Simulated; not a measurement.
# Yb4Bi4Au4, PBE: a self-consistent calculation at fixed positions

Program: an electronic-structure code (development build), plane waves with its own PAW datasets. The cell is strained, with displaced atoms. It was generated, and needn't be a real material.

## Input

Lengths are in Å, energies in eV and positions fractional. Keys for the starting density, mixing and convergence are left out.

```yaml
crystal:
  lattice:
    - [-3.389945, 7.092669, 3.433887]
    - [3.338143, -3.57878, 6.880863]
    - [3.449073, 3.59866, -0.045524]
  atoms:
    - { symbol: Yb, position: [0.144784, 0.185605, 0.431789] }
    - { symbol: Yb, position: [0.11047, 0.688893, 0.953801] }
    - { symbol: Yb, position: [0.621627, 0.931365, 0.18563] }
    - { symbol: Yb, position: [0.623784, 0.442855, 0.694602] }
    - { symbol: Bi, position: [0.23703, 0.368137, 0.884544] }
    - { symbol: Bi, position: [0.239212, 0.870187, 0.362039] }
    - { symbol: Bi, position: [0.750222, 0.12169, 0.604062] }
    - { symbol: Bi, position: [0.748854, 0.608587, 0.133578] }
    - { symbol: Au, position: [0.983026, 0.983324, 0.019414] }
    - { symbol: Au, position: [0.005504, 0.502359, 0.529229] }
    - { symbol: Au, position: [0.498714, 0.743195, 0.753695] }
    - { symbol: Au, position: [0.494644, 0.259805, 0.230324] }
kpoints:
  mp_grid: { grid: [3, 2, 4], shift: [0.0, 0.5, 0.0] }
magnetization:
  spin_polarized: false
scf:
  occupations: { method: fermi_dirac }
  lower_state_search: "off"
hamiltonian:
  pseudopotentials: { kind: paw }
  xc: pbe
basis:
  ecutwfc: 420
```

## Result

- Free energy: -157366.9370 eV per cell, -13113.9114 eV per atom (its zero depends on the PAW datasets)
- Energy extrapolated to zero smearing: -157366.6315 eV per cell
- Valence electrons: 232
- k-points at the start of the run: 12
- Spin: not polarised

Electrons near each atom are the smooth valence density's integral over a sphere (radii in Å: Yb 1.40, Bi 1.40, Au 1.40). The spheres may overlap, only waves up to 11 Å⁻¹ are summed, and the values aren't ionic charges.

| Atom | Electrons |
|---|---|
| Yb 1 | 22.14 |
| Yb 2 | 22.17 |
| Yb 3 | 22.09 |
| Yb 4 | 22.13 |
| Bi 5 | 12.94 |
| Bi 6 | 12.96 |
| Bi 7 | 12.90 |
| Bi 8 | 12.98 |
| Au 9 | 17.78 |
| Au 10 | 17.77 |
| Au 11 | 17.77 |
| Au 12 | 17.79 |

Long-wave Fourier components of the smooth valence density, as its integral over the cell times exp(-iG·r), in electrons:

| h k l | d, Å | Re | Im |
|---|---|---|---|
| 0 1 0 | 8.304 | -2.76 | 2.87 |
| 1 0 0 | 7.999 | 0.68 | -0.19 |
| 1 -1 0 | 6.350 | 4.53 | -4.44 |
| 1 1 0 | 5.310 | -2.82 | 3.20 |
| 1 0 1 | 4.787 | -2.41 | 2.42 |
| 0 0 1 | 4.722 | 4.16 | -3.77 |
| 1 -1 1 | 4.312 | -2.74 | -5.71 |
| 0 2 0 | 4.152 | 0.76 | 3.29 |
| 0 1 1 | 4.139 | -0.86 | -3.94 |
| 0 1 -1 | 4.072 | 13.9 | 78.8 |
| 1 1 1 | 4.000 | 18.2 | 70.4 |
| 2 0 0 | 4.000 | 16.3 | -74.3 |
| 1 -2 0 | 3.985 | 16.8 | 76.9 |
| 2 -1 0 | 3.882 | -6.01 | -5.51 |

This state isn't known to be the ground state.
